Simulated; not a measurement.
# Cd2Na2As4K4, r2SCAN: a self-consistent calculation at fixed positions

Program: an electronic-structure code (development build), plane waves with its own PAW datasets. The cell is a known structure type with other elements put in, at an estimated volume. It was generated, and needn't be a real material.

## Input

Lengths are in Å, energies in eV and positions fractional. Keys for the starting density, mixing and convergence are left out.

```yaml
crystal:
  lattice:
    - [0.0, 0.0, 6.763421]
    - [6.927526, 0.0, 0.0]
    - [3.463763, 7.618262, -3.38171]
  atoms:
    - { symbol: Cd, position: [0.75, 0.5, 0.0] }
    - { symbol: Cd, position: [0.25, 0.5, 0.0] }
    - { symbol: Na, position: [0.25, 0.0, 0.0] }
    - { symbol: Na, position: [0.75, 0.0, 0.0] }
    - { symbol: As, position: [0.59463, 0.60684, 0.18926] }
    - { symbol: As, position: [0.40537, 0.39316, 0.81074] }
    - { symbol: As, position: [0.90537, 0.7961, 0.81074] }
    - { symbol: As, position: [0.09463, 0.2039, 0.18926] }
    - { symbol: K, position: [0.82584, 0.41583, 0.65168] }
    - { symbol: K, position: [0.17416, 0.58417, 0.34832] }
    - { symbol: K, position: [0.67416, 0.06751, 0.34832] }
    - { symbol: K, position: [0.32584, 0.93249, 0.65168] }
kpoints:
  mp_grid: { grid: [3, 3, 3], shift: [0.0, 0.0, 0.5] }
magnetization:
  spin_polarized: false
scf:
  occupations: { method: cold, width: 0.0769 }
  lower_state_search: "off"
hamiltonian:
  pseudopotentials: { kind: paw }
  xc: r2scan
basis:
  ecutwfc: 500
```

## Result

- Free energy: -45147.3061 eV per cell, -3762.2755 eV per atom (its zero depends on the PAW datasets)
- Energy extrapolated to zero smearing: -45147.3008 eV per cell
- Valence electrons: 154
- k-points at the start of the run: 8
- Spin: not polarised

Electrons near each atom are the smooth valence density's integral over a sphere (radii in Å: Cd 1.40, Na 1.40, As 1.40, K 1.40). The spheres may overlap, only waves up to 11 Å⁻¹ are summed, and the values aren't ionic charges.

| Atom | Electrons |
|---|---|
| Cd 1 | 18.89 |
| Cd 2 | 18.89 |
| Na 3 | 8.30 |
| Na 4 | 8.30 |
| As 5 | 14.04 |
| As 6 | 14.04 |
| As 7 | 14.04 |
| As 8 | 14.04 |
| K 9 | 7.82 |
| K 10 | 7.82 |
| K 11 | 7.82 |
| K 12 | 7.82 |

Long-wave Fourier components of the smooth valence density, as its integral over the cell times exp(-iG·r), in electrons:

| h k l | d, Å | Re | Im |
|---|---|---|---|
| 0 0 1 | 7.618 | 56.7 | 0.00 |
| 0 1 0 | 6.306 | -32.6 | 0.00 |
| 0 1 1 | 6.306 | -32.6 | 0.00 |
| 0 1 2 | 4.096 | -14.9 | 0.00 |
| 0 1 -1 | 4.096 | -14.9 | 0.00 |
| 1 1 -1 | 4.085 | 22.2 | 0.00 |
| 1 -1 0 | 4.085 | 22.2 | 0.00 |
| 1 -1 -2 | 4.085 | -22.2 | 0.00 |
| 1 1 1 | 4.085 | -22.2 | 0.00 |
| 0 0 2 | 3.809 | 3.55 | 0.00 |
| 0 2 1 | 3.464 | -15.4 | 0.00 |
| 2 0 -1 | 3.382 | 23.1 | 0.00 |
| 0 2 0 | 3.153 | 40.7 | 0.00 |
| 0 2 2 | 3.153 | 40.7 | 0.00 |

This state isn't known to be the ground state.
